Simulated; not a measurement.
# Br6HfCs2, r2SCAN +U: a self-consistent calculation at fixed positions

Program: an electronic-structure code (development build), plane waves with its own PAW datasets. The cell is a known structure type with other elements put in, at an estimated volume. It was generated, and needn't be a real material.

## Input

Lengths are in Å, energies in eV and positions fractional. Keys for the starting density, mixing and convergence are left out.

```yaml
crystal:
  lattice:
    - [0.0, 5.476564, 5.476564]
    - [5.476564, 0.0, 5.476564]
    - [5.476564, 5.476564, 0.0]
  atoms:
    - { symbol: Br, position: [0.7518, 0.2482, 0.2482] }
    - { symbol: Br, position: [0.2482, 0.7518, 0.2482] }
    - { symbol: Br, position: [0.2482, 0.7518, 0.7518] }
    - { symbol: Br, position: [0.7518, 0.2482, 0.7518] }
    - { symbol: Br, position: [0.2482, 0.2482, 0.7518] }
    - { symbol: Br, position: [0.7518, 0.7518, 0.2482] }
    - { symbol: Hf, position: [0.0, 0.0, 0.0] }
    - { symbol: Cs, position: [0.25, 0.25, 0.25] }
    - { symbol: Cs, position: [0.75, 0.75, 0.75] }
kpoints:
  mp_grid: { grid: [3, 3, 3], shift: [0.0, 0.0, 0.0] }
magnetization:
  spin_polarized: false
scf:
  occupations: { method: fermi_dirac, width: 0.0726 }
  lower_state_search: "off"
hamiltonian:
  pseudopotentials: { kind: paw }
  xc: r2scan
  hubbard:
    projectors: all-electron-ortho-atomic
    sites: [{ species: Hf, l: d, u_eff: 2.79 }]
basis:
  ecutwfc: 500
```

## Result

- Free energy: -43876.7174 eV per cell, -4875.1908 eV per atom (its zero depends on the PAW datasets)
- Energy extrapolated to zero smearing: -43876.7174 eV per cell
- Valence electrons: 86
- k-points at the start of the run: 4
- Spin: not polarised

Electrons near each atom are the smooth valence density's integral over a sphere (radii in Å: Br 1.40, Hf 1.40, Cs 1.40). The spheres may overlap, only waves up to 11 Å⁻¹ are summed, and the values aren't ionic charges.

| Atom | Electrons |
|---|---|
| Br 1 | 6.11 |
| Br 2 | 6.11 |
| Br 3 | 6.11 |
| Br 4 | 6.11 |
| Br 5 | 6.11 |
| Br 6 | 6.11 |
| Hf 7 | 23.52 |
| Cs 8 | 6.67 |
| Cs 9 | 6.67 |

Eigenvalues of the Hubbard occupation matrices (for one spin):

- Hf 7 5d: 0.15 0.15 0.15 0.32 0.32

Long-wave Fourier components of the smooth valence density, as its integral over the cell times exp(-iG·r), in electrons:

| h k l | d, Å | Re | Im |
|---|---|---|---|
| 0 1 0 | 6.324 | 23.4 | 0.00 |
| 1 0 0 | 6.324 | 23.4 | 0.00 |
| 1 1 1 | 6.324 | 23.4 | 0.00 |
| 0 0 1 | 6.324 | 23.4 | 0.00 |
| 0 1 1 | 5.477 | 20.8 | 0.00 |
| 1 0 1 | 5.477 | 20.8 | 0.00 |
| 1 1 0 | 5.477 | 20.8 | 0.00 |
| 1 1 2 | 3.873 | 20.2 | 0.00 |
| 1 2 1 | 3.873 | 20.2 | 0.00 |
| 1 -1 0 | 3.873 | 20.2 | 0.00 |
| 2 1 1 | 3.873 | 20.2 | 0.00 |
| 0 1 -1 | 3.873 | 20.2 | 0.00 |
| 1 0 -1 | 3.873 | 20.2 | 0.00 |
| 0 1 2 | 3.303 | 18.1 | 0.00 |

This state isn't known to be the ground state.
